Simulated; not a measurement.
# Ti2F2Cl2, PBE: a self-consistent calculation at fixed positions

Program: an electronic-structure code (development build), plane waves with its own PAW datasets. The cell is a known structure type with other elements put in, at an estimated volume. It was generated, and needn't be a real material.

## Input

Lengths are in Å, energies in eV and positions fractional. Keys for the starting density, mixing and convergence are left out.

```yaml
crystal:
  lattice:
    - [3.723567, 0.0, 0.0]
    - [0.0, 3.428592, 0.0]
    - [0.0, 0.0, 8.386137]
  atoms:
    - { symbol: Ti, position: [0.25, 0.75, 0.1108] }
    - { symbol: Ti, position: [0.75, 0.25, 0.8892] }
    - { symbol: F, position: [0.25, 0.25, 0.945] }
    - { symbol: F, position: [0.75, 0.75, 0.055] }
    - { symbol: Cl, position: [0.25, 0.25, 0.328] }
    - { symbol: Cl, position: [0.75, 0.75, 0.672] }
kpoints:
  mp_grid: { grid: [5, 5, 2], shift: [0.0, 0.0, 0.0] }
magnetization:
  spin_polarized: false
scf:
  occupations: { method: fermi_dirac }
  lower_state_search: "off"
hamiltonian:
  pseudopotentials: { kind: paw }
  xc: pbe
basis:
  ecutwfc: 420
```

## Result

- Free energy: -8779.2615 eV per cell, -1463.2103 eV per atom (its zero depends on the PAW datasets)
- Energy extrapolated to zero smearing: -8779.1815 eV per cell
- Valence electrons: 52
- k-points at the start of the run: 18
- Spin: not polarised

Electrons near each atom are the smooth valence density's integral over a sphere (radii in Å: Ti 1.40, F 0.96, Cl 1.28). The spheres may overlap, only waves up to 11 Å⁻¹ are summed, and the values aren't ionic charges.

| Atom | Electrons |
|---|---|
| Ti 1 | 11.38 |
| Ti 2 | 11.38 |
| F 3 | 6.85 |
| F 4 | 6.85 |
| Cl 5 | 6.21 |
| Cl 6 | 6.21 |

Long-wave Fourier components of the smooth valence density, as its integral over the cell times exp(-iG·r), in electrons:

| h k l | d, Å | Re | Im |
|---|---|---|---|
| 0 0 1 | 8.386 | 23.5 | 0.00 |
| 0 0 2 | 4.193 | 7.03 | 0.00 |
| 1 0 1 | 3.403 | -13.7 | 0.00 |
| 1 0 -1 | 3.403 | 13.7 | 0.00 |
| 0 1 1 | 3.174 | 6.73 | 0.00 |
| 0 1 -1 | 3.174 | -6.73 | 0.00 |
| 0 0 3 | 2.795 | 4.71 | 0.00 |
| 1 0 2 | 2.784 | -1.99 | 0.00 |
| 1 0 -2 | 2.784 | 1.99 | 0.00 |
| 0 1 2 | 2.654 | 24.2 | 0.00 |
| 0 1 -2 | 2.654 | -24.2 | 0.00 |
| 1 1 0 | 2.522 | -2.18 | 0.00 |
| 1 -1 0 | 2.522 | 2.18 | 0.00 |
| 1 1 1 | 2.415 | 2.64 | 0.00 |

This state isn't known to be the ground state.
